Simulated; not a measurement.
# Ga2Ge2Li2, r2SCAN: a self-consistent calculation at fixed positions

Program: an electronic-structure code (development build), plane waves with its own PAW datasets. The cell is strained, with displaced atoms. It was generated, and needn't be a real material.

## Input

Lengths are in Å, energies in eV and positions fractional. Keys for the starting density, mixing and convergence are left out.

```yaml
crystal:
  lattice:
    - [4.046502, 0.000207, -0.003912]
    - [-2.023072, 3.504431, -0.000653]
    - [-0.006356, -0.004895, 6.583183]
  atoms:
    - { symbol: Ga, position: [0.367135, 0.748441, 0.08818] }
    - { symbol: Ga, position: [0.610919, 0.279799, 0.562377] }
    - { symbol: Ge, position: [0.438573, 0.727206, 0.472194] }
    - { symbol: Ge, position: [0.669822, 0.347346, 0.955385] }
    - { symbol: Li, position: [0.009871, 0.951834, 0.214946] }
    - { symbol: Li, position: [0.916168, 0.033622, 0.716306] }
kpoints:
  mp_grid: { grid: [5, 5, 3], shift: [0.0, 0.0, 0.5] }
magnetization:
  spin_polarized: false
scf:
  occupations: { method: gaussian, width: 0.1702 }
  lower_state_search: "off"
hamiltonian:
  pseudopotentials: { kind: paw }
  xc: r2scan
basis:
  ecutwfc: 500
```

## Result

- Free energy: -16595.8175 eV per cell, -2765.9696 eV per atom (its zero depends on the PAW datasets)
- Energy extrapolated to zero smearing: -16595.8121 eV per cell
- Valence electrons: 60
- k-points at the start of the run: 38
- Spin: not polarised

Electrons near each atom are the smooth valence density's integral over a sphere (radii in Å: Ga 1.40, Ge 1.40, Li 1.40). The spheres may overlap, only waves up to 11 Å⁻¹ are summed, and the values aren't ionic charges.

| Atom | Electrons |
|---|---|
| Ga 1 | 12.38 |
| Ga 2 | 12.60 |
| Ge 3 | 13.48 |
| Ge 4 | 13.19 |
| Li 5 | 3.05 |
| Li 6 | 3.11 |

Long-wave Fourier components of the smooth valence density, as the integral over the cell of the density times exp(-iG·r), in electrons:

| h k l | d, Å | Re | Im |
|---|---|---|---|
| 0 0 1 | 6.583 | -1.14 | -0.40 |
| 1 0 0 | 3.505 | -25.3 | 5.23 |
| 0 1 0 | 3.505 | -5.65 | 2.22 |
| 1 -1 0 | 3.504 | -16.0 | -0.46 |
| 0 0 2 | 3.292 | 25.8 | -8.06 |
| 1 0 -1 | 3.097 | 15.8 | -0.15 |
| 0 1 -1 | 3.095 | -15.9 | 0.93 |
| 1 -1 -1 | 3.095 | -11.9 | -6.36 |
| 1 -1 1 | 3.092 | 5.25 | -5.00 |
| 0 1 1 | 3.092 | 10.7 | -2.87 |
| 1 0 1 | 3.090 | -4.22 | 1.02 |
| 1 0 -2 | 2.402 | -16.0 | 0.59 |
| 0 1 -2 | 2.401 | -11.5 | 3.11 |
| 1 -1 -2 | 2.400 | -14.1 | -5.85 |

This state isn't known to be the ground state.
